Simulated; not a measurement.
# Se8Sr4Ge2, r2SCAN: a self-consistent calculation at fixed positions

Program: an electronic-structure code (development build), plane waves with its own PAW datasets. The cell is a slab in vacuum. It was generated, and needn't be a real material.

## Input

Lengths are in Å, energies in eV and positions fractional. Keys for the starting density, mixing and convergence are left out.

```yaml
crystal:
  lattice:
    - [10.263459, 0.0, 0.0]
    - [0.085527, -6.386363, 0.0]
    - [0.0, 0.0, 16.72647]
  atoms:
    - { symbol: Se, position: [0.439272, 0.419984, 0.153619] }
    - { symbol: Se, position: [0.56693, 0.841504, 0.308358] }
    - { symbol: Se, position: [0.063183, 0.425446, 0.154909] }
    - { symbol: Se, position: [0.935976, 0.839939, 0.303934] }
    - { symbol: Sr, position: [0.752983, 0.513717, 0.228871] }
    - { symbol: Sr, position: [0.246276, 0.356575, 0.00738] }
    - { symbol: Se, position: [0.757358, 0.646495, 0.038566] }
    - { symbol: Se, position: [0.258372, 0.500264, 0.350612] }
    - { symbol: Ge, position: [0.747153, 0.289916, 0.014121] }
    - { symbol: Ge, position: [0.254237, 0.554717, 0.212386] }
    - { symbol: Se, position: [0.757773, 0.133259, 0.146062] }
    - { symbol: Se, position: [0.255168, 0.912824, 0.193809] }
    - { symbol: Sr, position: [0.002875, 0.894756, 0.101725] }
    - { symbol: Sr, position: [0.5069, 0.895288, 0.099121] }
kpoints:
  mp_grid: { grid: [2, 3, 1], shift: [0.0, 0.5, 0.0] }
magnetization:
  spin_polarized: false
scf:
  occupations: { method: fermi_dirac }
  lower_state_search: "off"
hamiltonian:
  pseudopotentials: { kind: paw }
  xc: r2scan
basis:
  ecutwfc: 500
```

## Result

- Free energy: -66660.0687 eV per cell, -4761.4335 eV per atom (its zero depends on the PAW datasets)
- Energy extrapolated to zero smearing: -66659.9106 eV per cell
- Valence electrons: 196
- k-points at the start of the run: 4
- Spin: not polarised

Electrons near each atom are the smooth valence density's integral over a sphere (radii in Å: Se 1.40, Sr 1.40, Ge 1.40). The spheres may overlap, only waves up to 11 Å⁻¹ are summed, and the values aren't ionic charges.

| Atom | Electrons |
|---|---|
| Se 1 | 15.09 |
| Se 2 | 14.67 |
| Se 3 | 15.08 |
| Se 4 | 14.69 |
| Sr 5 | 8.00 |
| Sr 6 | 7.93 |
| Se 7 | 15.11 |
| Se 8 | 14.80 |
| Ge 9 | 12.79 |
| Ge 10 | 13.27 |
| Se 11 | 15.16 |
| Se 12 | 15.08 |
| Sr 13 | 8.00 |
| Sr 14 | 7.98 |

Long-wave Fourier components of the smooth valence density, as its integral over the cell times exp(-iG·r), in electrons:

| h k l | d, Å | Re | Im |
|---|---|---|---|
| 0 0 1 | 16.727 | 71.0 | -136 |
| 1 0 0 | 10.262 | -0.02 | 1.21 |
| 1 0 1 | 8.747 | -10.9 | 20.2 |
| 1 0 -1 | 8.747 | 13.8 | 19.8 |
| 0 0 2 | 8.363 | -34.0 | -53.8 |
| 1 0 2 | 6.483 | 5.34 | 26.3 |
| 1 0 -2 | 6.483 | -5.07 | 29.8 |
| 0 1 0 | 6.386 | -26.2 | 15.9 |
| 0 1 1 | 5.966 | 10.5 | -4.91 |
| 0 1 -1 | 5.966 | -33.4 | -31.0 |
| 0 0 3 | 5.575 | -1.10 | -7.83 |
| 1 1 0 | 5.455 | 1.76 | 24.5 |
| 1 -1 0 | 5.390 | -1.09 | 23.6 |
| 1 1 1 | 5.186 | 27.5 | -11.6 |

This state isn't known to be the ground state.
